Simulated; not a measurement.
# F6CdFe, r2SCAN: a self-consistent calculation at fixed positions

Program: an electronic-structure code (development build), plane waves with its own PAW datasets. The cell is a known structure type with other elements put in, then strained and with its atoms displaced. It was generated, and needn't be a real material.

## Input

Lengths are in Å, energies in eV and positions fractional. Keys for the starting density, mixing and convergence are left out.

```yaml
crystal:
  lattice:
    - [5.114284, 0.063257, 0.021307]
    - [-2.50236, 4.368949, -0.066912]
    - [-2.518589, 1.373362, 4.873125]
  atoms:
    - { symbol: F, position: [0.236031, 0.092247, 0.763196] }
    - { symbol: F, position: [0.921365, 0.380854, 0.774509] }
    - { symbol: F, position: [0.628025, 0.752419, 0.786844] }
    - { symbol: F, position: [0.724097, 0.914248, 0.211563] }
    - { symbol: F, position: [0.072822, 0.617865, 0.220685] }
    - { symbol: F, position: [0.361535, 0.23153, 0.213314] }
    - { symbol: Cd, position: [0.491697, 0.510729, 0.497883] }
    - { symbol: Fe, position: [0.033957, 0.05063, 0.995429] }
kpoints:
  mp_grid: { grid: [4, 4, 4], shift: [0.5, 0.5, 0.0] }
magnetization:
  spin_polarized: false
scf:
  occupations: { method: fermi_dirac }
  lower_state_search: "off"
hamiltonian:
  pseudopotentials: { kind: paw }
  xc: r2scan
basis:
  ecutwfc: 500
```

## Result

- Free energy: -17610.5418 eV per cell, -2201.3177 eV per atom (its zero depends on the PAW datasets)
- Energy extrapolated to zero smearing: -17610.3705 eV per cell
- Valence electrons: 78
- k-points at the start of the run: 32
- Spin: not polarised

Electrons near each atom are the smooth valence density's integral over a sphere (radii in Å: F 0.96, Cd 1.40, Fe 1.40). The spheres may overlap, only waves up to 11 Å⁻¹ are summed, and the values aren't ionic charges.

| Atom | Electrons |
|---|---|
| F 1 | 6.68 |
| F 2 | 6.69 |
| F 3 | 6.67 |
| F 4 | 6.65 |
| F 5 | 6.65 |
| F 6 | 6.75 |
| Cd 7 | 18.62 |
| Fe 8 | 16.69 |

Long-wave Fourier components of the smooth valence density, as its integral over the cell times exp(-iG·r), in electrons:

| h k l | d, Å | Re | Im |
|---|---|---|---|
| 0 0 1 | 4.901 | 4.00 | 0.36 |
| 1 0 0 | 4.270 | -1.01 | -3.61 |
| 0 1 0 | 4.244 | -1.42 | -3.01 |
| 1 -1 -1 | 4.169 | -0.73 | -1.62 |
| 1 0 -1 | 3.828 | 29.3 | -2.57 |
| 1 -1 0 | 3.792 | 30.0 | 3.76 |
| 0 1 1 | 3.733 | 29.8 | -4.27 |
| 0 1 -1 | 2.857 | 21.0 | -3.71 |
| 1 0 1 | 2.832 | 21.1 | 0.50 |
| 1 -1 -2 | 2.786 | 22.7 | 1.63 |
| 1 1 0 | 2.572 | 4.09 | -6.67 |
| 2 -1 -1 | 2.557 | 10.5 | -0.74 |
| 1 -2 -1 | 2.517 | 6.03 | 5.97 |
| 1 -1 1 | 2.463 | -2.28 | 1.76 |

This state isn't known to be the ground state.
